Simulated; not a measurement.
# Ga9Cl3, r2SCAN +U: a self-consistent calculation at fixed positions

Program: an electronic-structure code (development build), plane waves with its own PAW datasets. The cell is a known structure type with other elements put in, at an estimated volume. It was generated, and needn't be a real material.

## Input

Lengths are in Å, energies in eV and positions fractional. Keys for the starting density, mixing and convergence are left out.

```yaml
crystal:
  lattice:
    - [0.0, 5.989501, 0.0]
    - [5.989501, 0.0, 0.0]
    - [2.99475, 2.99475, -7.059464]
  atoms:
    - { symbol: Ga, position: [0.3931, 0.6985, 0.2138] }
    - { symbol: Ga, position: [0.3015, 0.6069, 0.7862] }
    - { symbol: Ga, position: [0.3931, 0.0877, 0.2138] }
    - { symbol: Ga, position: [0.9123, 0.6069, 0.7862] }
    - { symbol: Ga, position: [0.2217, 0.428, 0.5566] }
    - { symbol: Ga, position: [0.572, 0.7783, 0.4434] }
    - { symbol: Ga, position: [0.2217, 0.0154, 0.5566] }
    - { symbol: Ga, position: [0.9846, 0.7783, 0.4434] }
    - { symbol: Cl, position: [0.8725, 0.3725, 0.255] }
    - { symbol: Cl, position: [0.6275, 0.1275, 0.745] }
    - { symbol: Cl, position: [0.0, 0.0, 0.0] }
    - { symbol: Ga, position: [0.5, 0.5, 0.0] }
kpoints:
  mp_grid: { grid: [3, 3, 3], shift: [0.0, 0.0, 0.5] }
magnetization:
  spin_polarized: false
scf:
  occupations: { method: fermi_dirac }
  lower_state_search: "off"
hamiltonian:
  pseudopotentials: { kind: paw }
  xc: r2scan
  hubbard:
    projectors: all-electron-ortho-atomic
    sites: [{ species: Ga, l: d, u_eff: 4.39 }]
basis:
  ecutwfc: 500
```

## Result

- Free energy: -37362.3259 eV per cell, -3113.5272 eV per atom (its zero depends on the PAW datasets)
- Energy extrapolated to zero smearing: -37362.2086 eV per cell
- Valence electrons: 138
- k-points at the start of the run: 6
- Spin: not polarised

Electrons near each atom are the smooth valence density's integral over a sphere (radii in Å: Ga 1.40, Cl 1.28). The spheres may overlap, only waves up to 11 Å⁻¹ are summed, and the values aren't ionic charges.

| Atom | Electrons |
|---|---|
| Ga 1 | 12.15 |
| Ga 2 | 12.15 |
| Ga 3 | 12.15 |
| Ga 4 | 12.15 |
| Ga 5 | 12.14 |
| Ga 6 | 12.14 |
| Ga 7 | 12.14 |
| Ga 8 | 12.14 |
| Cl 9 | 6.11 |
| Cl 10 | 6.11 |
| Cl 11 | 6.11 |
| Ga 12 | 12.24 |

Eigenvalues of the Hubbard occupation matrices (for one spin):

- Ga 1 3d: 1.00 1.00 1.00 1.00 1.00
- Ga 2 3d: 1.00 1.00 1.00 1.00 1.00
- Ga 3 3d: 1.00 1.00 1.00 1.00 1.00
- Ga 4 3d: 1.00 1.00 1.00 1.00 1.00
- Ga 5 3d: 1.00 1.00 1.00 1.00 1.00
- Ga 6 3d: 1.00 1.00 1.00 1.00 1.00
- Ga 7 3d: 1.00 1.00 1.00 1.00 1.00
- Ga 8 3d: 1.00 1.00 1.00 1.00 1.00
- Ga 12 3d: 1.00 1.00 1.00 1.00 1.00

Long-wave Fourier components of the smooth valence density, as its integral over the cell times exp(-iG·r), in electrons:

| h k l | d, Å | Re | Im |
|---|---|---|---|
| 0 0 1 | 7.059 | -16.2 | 0.00 |
| 0 1 0 | 5.514 | -12.2 | 26.9 |
| 0 1 1 | 5.514 | -12.2 | -26.9 |
| 1 0 0 | 5.514 | -12.2 | -26.9 |
| 1 0 1 | 5.514 | -12.2 | 26.9 |
| 1 -1 0 | 4.235 | 2.51 | 0.00 |
| 1 1 1 | 4.235 | 2.51 | 0.00 |
| 0 1 -1 | 3.701 | -12.7 | 5.47 |
| 1 0 -1 | 3.701 | -12.7 | -5.47 |
| 0 1 2 | 3.701 | -12.7 | -5.47 |
| 1 0 2 | 3.701 | -12.7 | 5.47 |
| 1 1 0 | 3.632 | 1.66 | 0.00 |
| 1 -1 1 | 3.632 | 1.66 | 0.00 |
| 1 -1 -1 | 3.632 | 1.66 | 0.00 |

This state isn't known to be the ground state.
